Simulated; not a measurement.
# BaEr2CoO5, PBE: a self-consistent calculation at fixed positions

Program: an electronic-structure code (development build), plane waves with its own PAW datasets. The cell is a slab in vacuum. It was generated, and needn't be a real material.

## Input

Lengths are in Å, energies in eV and positions fractional. Keys for the starting density, mixing and convergence are left out.

```yaml
crystal:
  lattice:
    - [6.670023, 0.0, 0.0]
    - [-3.038044, -6.056333, 0.0]
    - [0.0, 0.0, 13.350648]
  atoms:
    - { symbol: Ba, position: [0.270518, 0.270117, 0.190731] }
    - { symbol: Er, position: [0.808918, 0.396611, 0.080801] }
    - { symbol: Er, position: [0.387649, 0.785991, 0.09533] }
    - { symbol: Co, position: [0.755361, 0.735913, 0.216537] }
    - { symbol: O, position: [0.6039, 0.586971, 0.082886] }
    - { symbol: O, position: [0.163492, 0.421945, 0.03879] }
    - { symbol: O, position: [0.786145, 0.076587, 0.158021] }
    - { symbol: O, position: [0.057991, 0.757603, 0.149603] }
    - { symbol: O, position: [0.450716, 0.135593, 0.020941] }
kpoints:
  mp_grid: { grid: [3, 3, 1], shift: [0.0, 0.5, 0.0] }
magnetization:
  spin_polarized: false
scf:
  occupations: { method: fermi_dirac }
  lower_state_search: "off"
hamiltonian:
  pseudopotentials: { kind: paw }
  xc: pbe
basis:
  ecutwfc: 420
```

## Result

- Free energy: -38085.1807 eV per cell, -4231.6867 eV per atom (its zero depends on the PAW datasets)
- Energy extrapolated to zero smearing: -38084.4916 eV per cell
- Valence electrons: 101
- k-points at the start of the run: 5
- Spin: not polarised

Electrons near each atom are the smooth valence density's integral over a sphere (radii in Å: Ba 1.40, Er 1.40, Co 1.39, O 0.95). The spheres may overlap, only waves up to 11 Å⁻¹ are summed, and the values aren't ionic charges.

| Atom | Electrons |
|---|---|
| Ba 1 | 7.37 |
| Er 2 | 19.94 |
| Er 3 | 19.93 |
| Co 4 | 16.13 |
| O 5 | 5.53 |
| O 6 | 5.51 |
| O 7 | 5.45 |
| O 8 | 5.52 |
| O 9 | 5.44 |

Long-wave Fourier components of the smooth valence density, as its integral over the cell times exp(-iG·r), in electrons:

| h k l | d, Å | Re | Im |
|---|---|---|---|
| 0 0 1 | 13.351 | 67.0 | -62.2 |
| 0 0 2 | 6.675 | 7.13 | -66.9 |
| 0 1 0 | 6.056 | -14.0 | 14.2 |
| 1 0 0 | 5.962 | -8.46 | 14.1 |
| 1 -1 0 | 5.720 | -9.17 | -0.51 |
| 0 1 1 | 5.515 | 3.47 | 9.08 |
| 0 1 -1 | 5.515 | -28.5 | -2.41 |
| 1 0 1 | 5.444 | 5.06 | 6.05 |
| 1 0 -1 | 5.444 | -22.3 | 2.21 |
| 1 -1 1 | 5.258 | -19.5 | -4.55 |
| 1 -1 -1 | 5.258 | -20.2 | 4.41 |
| 0 1 2 | 4.485 | 2.69 | -3.89 |
| 0 1 -2 | 4.485 | -21.3 | -23.8 |
| 0 0 3 | 4.450 | -18.5 | -34.1 |

This state isn't known to be the ground state.
